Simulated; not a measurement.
# Ta2Cu2N4, r2SCAN: a self-consistent calculation at fixed positions

Program: an electronic-structure code (development build), plane waves with its own PAW datasets. The cell is a slab in vacuum. It was generated, and needn't be a real material.

## Input

Lengths are in Å, energies in eV and positions fractional. Keys for the starting density, mixing and convergence are left out.

```yaml
crystal:
  lattice:
    - [3.169423, 0.0, 0.0]
    - [-1.419344, 6.174952, 0.0]
    - [0.0, 0.0, 17.388105]
  atoms:
    - { symbol: Ta, position: [0.865938, 0.432701, 0.127867] }
    - { symbol: Ta, position: [0.351861, 0.364017, 0.275207] }
    - { symbol: Cu, position: [0.126658, 0.98326, 0.049308], spin: 1.0 }
    - { symbol: Cu, position: [0.573762, 0.902535, 0.205713], spin: 1.0 }
    - { symbol: "N", position: [0.303242, 0.325688, 0.063893] }
    - { symbol: "N", position: [0.751114, 0.246422, 0.227098] }
    - { symbol: "N", position: [0.948685, 0.633428, 0.030256] }
    - { symbol: "N", position: [0.43654, 0.546828, 0.188812] }
kpoints:
  mp_grid: { grid: [6, 3, 1], shift: [0.0, 0.0, 0.0] }
magnetization:
  spin_polarized: true
scf:
  occupations: { method: fermi_dirac }
hamiltonian:
  pseudopotentials: { kind: paw }
  xc: r2scan
basis:
  ecutwfc: 500
```

## Result

- Free energy: -34684.5470 eV per cell, -4335.5684 eV per atom (its zero depends on the PAW datasets)
- Energy extrapolated to zero smearing: -34684.5048 eV per cell
- Valence electrons: 84
- k-points at the start of the run: 10
- Spin: collinear
- Total spin moment of the cell: about 2.0 μB

Electrons near each atom are the smooth valence density's integral over a sphere (radii in Å: Ta 1.40, Cu 1.40, N 1.02). The spheres may overlap, only waves up to 11 Å⁻¹ are summed, and the values aren't ionic charges. The spin moments are the program's own, from other spheres that don't overlap.

| Atom | Electrons | Spin moment, μB |
|---|---|---|
| Ta 1 | 11.82 | -0.05 |
| Ta 2 | 11.91 | 0.10 |
| Cu 3 | 18.15 | 0.05 |
| Cu 4 | 18.13 | 0.01 |
| N 5 | 4.84 | 0.18 |
| N 6 | 5.26 | 0.02 |
| N 7 | 4.45 | 0.97 |
| N 8 | 5.23 | 0.00 |

Long-wave Fourier components of the smooth valence density, as the integral over the cell of the density times exp(-iG·r), in electrons:

| h k l | d, Å | Re | Im |
|---|---|---|---|
| 0 0 1 | 17.388 | 42.0 | -57.7 |
| 0 0 2 | 8.694 | -12.4 | -38.3 |
| 0 1 0 | 6.175 | 5.56 | -4.34 |
| 0 1 1 | 5.819 | 3.52 | 2.05 |
| 0 1 -1 | 5.819 | 13.2 | 2.24 |
| 0 0 3 | 5.796 | -6.16 | -0.66 |
| 0 1 2 | 5.034 | 9.54 | -1.07 |
| 0 1 -2 | 5.034 | 4.70 | 8.82 |
| 0 0 4 | 4.347 | 17.5 | -5.94 |
| 0 1 3 | 4.226 | 3.72 | -6.54 |
| 0 1 -3 | 4.226 | 3.59 | -2.15 |
| 0 1 4 | 3.555 | 1.49 | 0.82 |
| 0 1 -4 | 3.555 | 21.8 | 2.74 |
| 0 0 5 | 3.478 | 11.9 | -25.9 |

This state isn't known to be the ground state.
